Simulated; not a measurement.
# Pd3Cm, PBE: a self-consistent calculation at fixed positions

Program: an electronic-structure code (development build), plane waves with its own PAW datasets. The cell is strained, with displaced atoms. It was generated, and needn't be a real material.

## Input

Lengths are in Å, energies in eV and positions fractional. Keys for the starting density, mixing and convergence are left out.

```yaml
crystal:
  lattice:
    - [4.218059, 0.022654, -0.013285]
    - [0.022654, 4.267062, 0.12825]
    - [-0.013285, 0.12825, 4.209126]
  atoms:
    - { symbol: Pd, position: [0.983905, 0.470844, 0.482036] }
    - { symbol: Pd, position: [0.489297, 0.019323, 0.510636] }
    - { symbol: Pd, position: [0.491989, 0.518755, 0.032342] }
    - { symbol: Cm, position: [0.998665, 0.986796, 0.99438] }
kpoints:
  mp_grid: { grid: [4, 4, 4], shift: [0.0, 0.5, 0.0] }
magnetization:
  spin_polarized: false
scf:
  occupations: { method: fermi_dirac }
  lower_state_search: "off"
hamiltonian:
  pseudopotentials: { kind: paw }
  xc: pbe
basis:
  ecutwfc: 420
```

## Result

- Free energy: -37110.8475 eV per cell, -9277.7119 eV per atom (its zero depends on the PAW datasets)
- Energy extrapolated to zero smearing: -37110.4468 eV per cell
- Valence electrons: 72
- k-points at the start of the run: 32
- Spin: not polarised

Electrons near each atom are the smooth valence density's integral over a sphere (radii in Å: Pd 1.40, Cm 1.40). The spheres may overlap, only waves up to 11 Å⁻¹ are summed, and the values aren't ionic charges.

| Atom | Electrons |
|---|---|
| Pd 1 | 17.23 |
| Pd 2 | 17.23 |
| Pd 3 | 17.22 |
| Cm 4 | 15.53 |

Long-wave Fourier components of the smooth valence density, as its integral over the cell times exp(-iG·r), in electrons:

| h k l | d, Å | Re | Im |
|---|---|---|---|
| 0 1 0 | 4.261 | -1.45 | -1.61 |
| 1 0 0 | 4.218 | -1.68 | -0.14 |
| 0 0 1 | 4.203 | -1.84 | -3.09 |
| 0 1 1 | 3.087 | -1.79 | 10.6 |
| 1 1 0 | 3.014 | -1.62 | -2.58 |
| 1 0 -1 | 2.987 | -1.78 | -1.47 |
| 1 -1 0 | 2.981 | -2.00 | 0.02 |
| 1 0 1 | 2.967 | -1.66 | -0.29 |
| 0 1 -1 | 2.906 | -2.06 | 0.90 |
| 1 1 1 | 2.495 | 35.8 | 0.97 |
| 1 -1 -1 | 2.488 | 35.8 | 3.28 |
| 1 1 -1 | 2.407 | 35.3 | 3.41 |
| 1 -1 1 | 2.379 | 35.0 | 0.81 |
| 0 2 0 | 2.131 | 29.3 | 0.06 |

This state isn't known to be the ground state.
